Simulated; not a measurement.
# Ba3Re4Li4, LDA +U: a self-consistent calculation at fixed positions

Program: an electronic-structure code (development build), plane waves with its own PAW datasets. The cell is a known structure type with other elements put in, at an estimated volume. It was generated, and needn't be a real material.

## Input

Lengths are in Å, energies in eV and positions fractional. Keys for the starting density, mixing and convergence are left out.

```yaml
crystal:
  lattice:
    - [0.0, 6.844076, 0.0]
    - [4.487409, 0.0, 0.0]
    - [2.243704, 3.422038, -7.462318]
  atoms:
    - { symbol: Ba, position: [0.0, 0.0, 0.0] }
    - { symbol: Ba, position: [0.6315, 0.1315, 0.737] }
    - { symbol: Ba, position: [0.3685, 0.8685, 0.263] }
    - { symbol: Re, position: [0.67334, 0.5, 0.0] }
    - { symbol: Re, position: [0.32666, 0.5, 0.0] }
    - { symbol: Re, position: [0.21219, 0.21219, 0.57562] }
    - { symbol: Re, position: [0.78781, 0.78781, 0.42438] }
    - { symbol: Li, position: [0.6221, 0.3211, 0.3578] }
    - { symbol: Li, position: [0.0201, 0.3211, 0.3578] }
    - { symbol: Li, position: [0.3779, 0.6789, 0.6422] }
    - { symbol: Li, position: [0.9799, 0.6789, 0.6422] }
kpoints:
  mp_grid: { grid: [3, 4, 3], shift: [0.0, 0.5, 0.5] }
magnetization:
  spin_polarized: false
scf:
  occupations: { method: fermi_dirac, width: 0.1295 }
  lower_state_search: "off"
hamiltonian:
  pseudopotentials: { kind: paw }
  xc: lda
  hubbard:
    projectors: all-electron-ortho-atomic
    sites: [{ species: Re, l: d, u_eff: 1.81 }]
basis:
  ecutwfc: 420
```

## Result

- Free energy: -60554.4658 eV per cell, -5504.9514 eV per atom (its zero depends on the PAW datasets)
- Energy extrapolated to zero smearing: -60554.0634 eV per cell
- Valence electrons: 102
- k-points at the start of the run: 12
- Spin: not polarised

Electrons near each atom are the smooth valence density's integral over a sphere (radii in Å: Ba 1.40, Re 1.40, Li 1.40). The spheres may overlap, only waves up to 11 Å⁻¹ are summed, and the values aren't ionic charges.

| Atom | Electrons |
|---|---|
| Ba 1 | 7.51 |
| Ba 2 | 7.52 |
| Ba 3 | 7.52 |
| Re 4 | 13.71 |
| Re 5 | 13.71 |
| Re 6 | 13.48 |
| Re 7 | 13.48 |
| Li 8 | 3.04 |
| Li 9 | 3.04 |
| Li 10 | 3.04 |
| Li 11 | 3.04 |

Eigenvalues of the Hubbard occupation matrices (for one spin):

- Re 4 5d: 0.52 0.55 0.65 0.76 0.79
- Re 5 5d: 0.52 0.55 0.65 0.76 0.79
- Re 6 5d: 0.55 0.56 0.68 0.80 0.83
- Re 7 5d: 0.55 0.56 0.68 0.80 0.83

Long-wave Fourier components of the smooth valence density, as its integral over the cell times exp(-iG·r), in electrons:

| h k l | d, Å | Re | Im |
|---|---|---|---|
| 0 0 1 | 7.462 | 3.00 | 0.00 |
| 1 0 0 | 6.221 | -7.27 | 0.00 |
| 1 0 1 | 6.221 | -7.27 | 0.00 |
| 0 1 1 | 4.297 | -7.36 | 0.00 |
| 0 1 0 | 4.297 | -7.36 | 0.00 |
| 1 0 2 | 4.024 | -13.0 | 0.00 |
| 1 0 -1 | 4.024 | -13.0 | 0.00 |
| 1 -1 0 | 3.753 | 22.1 | 0.00 |
| 1 1 1 | 3.753 | 22.1 | 0.00 |
| 0 0 2 | 3.731 | 25.2 | 0.00 |
| 2 0 1 | 3.422 | 14.5 | 0.00 |
| 1 -1 1 | 3.353 | -1.36 | 0.00 |
| 1 1 0 | 3.353 | -1.36 | 0.00 |
| 1 1 2 | 3.353 | -1.36 | 0.00 |

This state isn't known to be the ground state.
